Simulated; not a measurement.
# Si2P6, Hartree-Fock: a self-consistent calculation at fixed positions

Program: an electronic-structure code (development build), plane waves with its own PAW datasets. The cell is a known structure type with other elements put in, then strained and with its atoms displaced. It was generated, and needn't be a real material.

## Input

Lengths are in Å, energies in eV and positions fractional. Keys for the starting density, mixing and convergence are left out.

```yaml
crystal:
  lattice:
    - [3.473232, 2.044594, 3.235897]
    - [-3.498289, 1.992619, 3.294527]
    - [-0.05754, -4.018499, 3.253708]
  atoms:
    - { symbol: Si, position: [0.266483, 0.26435, 0.261914] }
    - { symbol: Si, position: [0.71762, 0.736274, 0.759083] }
    - { symbol: P, position: [0.774625, 0.276207, 0.778384] }
    - { symbol: P, position: [0.816295, 0.769089, 0.27127] }
    - { symbol: P, position: [0.262048, 0.794054, 0.804979] }
    - { symbol: P, position: [0.204096, 0.74506, 0.20235] }
    - { symbol: P, position: [0.749605, 0.17366, 0.162938] }
    - { symbol: P, position: [0.226754, 0.192449, 0.698354] }
kpoints:
  mp_grid: { grid: [2, 2, 2], shift: [0, 0, 0] }
magnetization:
  spin_polarized: false
scf:
  occupations: { method: gaussian, width: 0.0121 }
hamiltonian:
  pseudopotentials: { kind: paw }
  xc: hf
basis:
  ecutwfc: 420
```

## Result

The hybrid ran on the mesh above. Its free energy and density were then corrected to a 4×4×4 mesh, by adding the change that a PBE run showed between the two meshes.

- Free energy: -5696.8505 eV per cell, -712.1063 eV per atom (its zero depends on the PAW datasets)
- Valence electrons: 38
- k-points at the start of the run: 8
- Spin: not polarised

Electrons near each atom are the smooth valence density's integral over a sphere (radii in Å: Si 1.40, P 1.39). The spheres may overlap, only waves up to 11 Å⁻¹ are summed, and the values aren't ionic charges.

| Atom | Electrons |
|---|---|
| Si 1 | 3.24 |
| Si 2 | 3.25 |
| P 3 | 4.93 |
| P 4 | 5.11 |
| P 5 | 5.13 |
| P 6 | 5.16 |
| P 7 | 5.07 |
| P 8 | 4.93 |

Long-wave Fourier components of the smooth valence density, as its integral over the cell times exp(-iG·r), in electrons:

| h k l | d, Å | Re | Im |
|---|---|---|---|
| 0 1 0 | 5.151 | 3.07 | 0.49 |
| 1 0 0 | 5.132 | 2.42 | -0.14 |
| 0 0 1 | 5.128 | 3.01 | 0.27 |
| 0 1 1 | 3.834 | 2.57 | 0.46 |
| 1 1 0 | 3.808 | 1.90 | 0.27 |
| 1 0 1 | 3.760 | 1.24 | -0.40 |
| 1 0 -1 | 3.508 | -1.28 | 2.01 |
| 1 -1 0 | 3.485 | -1.42 | -1.06 |
| 0 1 -1 | 3.463 | -1.69 | 0.64 |
| 1 1 1 | 3.261 | 8.22 | 0.81 |
| 1 -1 -1 | 2.912 | -3.16 | 0.74 |
| 1 1 -1 | 2.887 | -1.59 | 0.08 |
| 1 -1 1 | 2.854 | -2.53 | -0.08 |
| 0 2 0 | 2.576 | -7.44 | -0.58 |

This state isn't known to be the ground state.
